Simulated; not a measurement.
# Mg3La3Tl3, PBE: a self-consistent calculation at fixed positions

Program: an electronic-structure code (development build), plane waves with its own PAW datasets. The cell is a crystal's, with a point defect. It was generated, and needn't be a real material.

## Input

Lengths are in Å, energies in eV and positions fractional. Keys for the starting density, mixing and convergence are left out.

```yaml
crystal:
  lattice:
    - [8.074738, -0.172196, -0.098583]
    - [-4.186496, 6.720308, -0.015937]
    - [-0.060293, -0.046065, 4.869386]
  atoms:
    - { symbol: Mg, position: [0.433617, 0.00437, 0.02252] }
    - { symbol: La, position: [0.58067, 0.588016, 0.978707] }
    - { symbol: La, position: [0.019851, 0.439757, 0.026334] }
    - { symbol: Mg, position: [0.749722, 0.016316, 0.513501] }
    - { symbol: La, position: [0.240025, 0.223557, 0.559845] }
    - { symbol: Mg, position: [0.011264, 0.782237, 0.493162] }
    - { symbol: Tl, position: [0.996163, 0.014259, 0.97985] }
    - { symbol: Tl, position: [0.691027, 0.333076, 0.549419] }
    - { symbol: Tl, position: [0.322698, 0.675194, 0.500376] }
kpoints:
  mp_grid: { grid: [3, 3, 4], shift: [0.0, 0.5, 0.5] }
magnetization:
  spin_polarized: false
scf:
  occupations: { method: gaussian, width: 0.0559 }
  lower_state_search: "off"
hamiltonian:
  pseudopotentials: { kind: paw }
  xc: pbe
basis:
  ecutwfc: 420
```

## Result

- Free energy: -58855.0400 eV per cell, -6539.4489 eV per atom (its zero depends on the PAW datasets)
- Energy extrapolated to zero smearing: -58855.0344 eV per cell
- Valence electrons: 102
- k-points at the start of the run: 18
- Spin: not polarised

Electrons near each atom are the smooth valence density's integral over a sphere (radii in Å: Mg 1.40, La 1.40, Tl 1.40). The spheres may overlap, only waves up to 11 Å⁻¹ are summed, and the values aren't ionic charges.

| Atom | Electrons |
|---|---|
| Mg 1 | 8.71 |
| La 2 | 8.20 |
| La 3 | 8.21 |
| Mg 4 | 8.90 |
| La 5 | 8.39 |
| Mg 6 | 8.91 |
| Tl 7 | 11.54 |
| Tl 8 | 11.43 |
| Tl 9 | 11.43 |

Long-wave Fourier components of the smooth valence density, as the integral over the cell of the density times exp(-iG·r), in electrons:

| h k l | d, Å | Re | Im |
|---|---|---|---|
| 1 -1 0 | 7.030 | -0.79 | 1.44 |
| 1 0 0 | 6.760 | 4.55 | -0.17 |
| 0 1 0 | 6.628 | 6.45 | -0.24 |
| 0 0 1 | 4.867 | -10.8 | 5.99 |
| 2 -1 0 | 4.034 | 13.8 | -2.42 |
| 1 -1 -1 | 4.023 | 6.37 | -3.41 |
| 1 0 -1 | 4.010 | 3.13 | -1.95 |
| 1 -1 1 | 3.981 | 8.61 | 4.85 |
| 0 1 -1 | 3.962 | -0.01 | -2.06 |
| 1 -2 0 | 3.950 | 10.6 | 1.34 |
| 1 0 1 | 3.893 | -1.10 | -3.48 |
| 0 1 1 | 3.886 | 8.35 | -2.51 |
| 1 1 0 | 3.805 | 13.3 | 2.98 |
| 2 -2 0 | 3.515 | 6.59 | -0.59 |

This state isn't known to be the ground state.
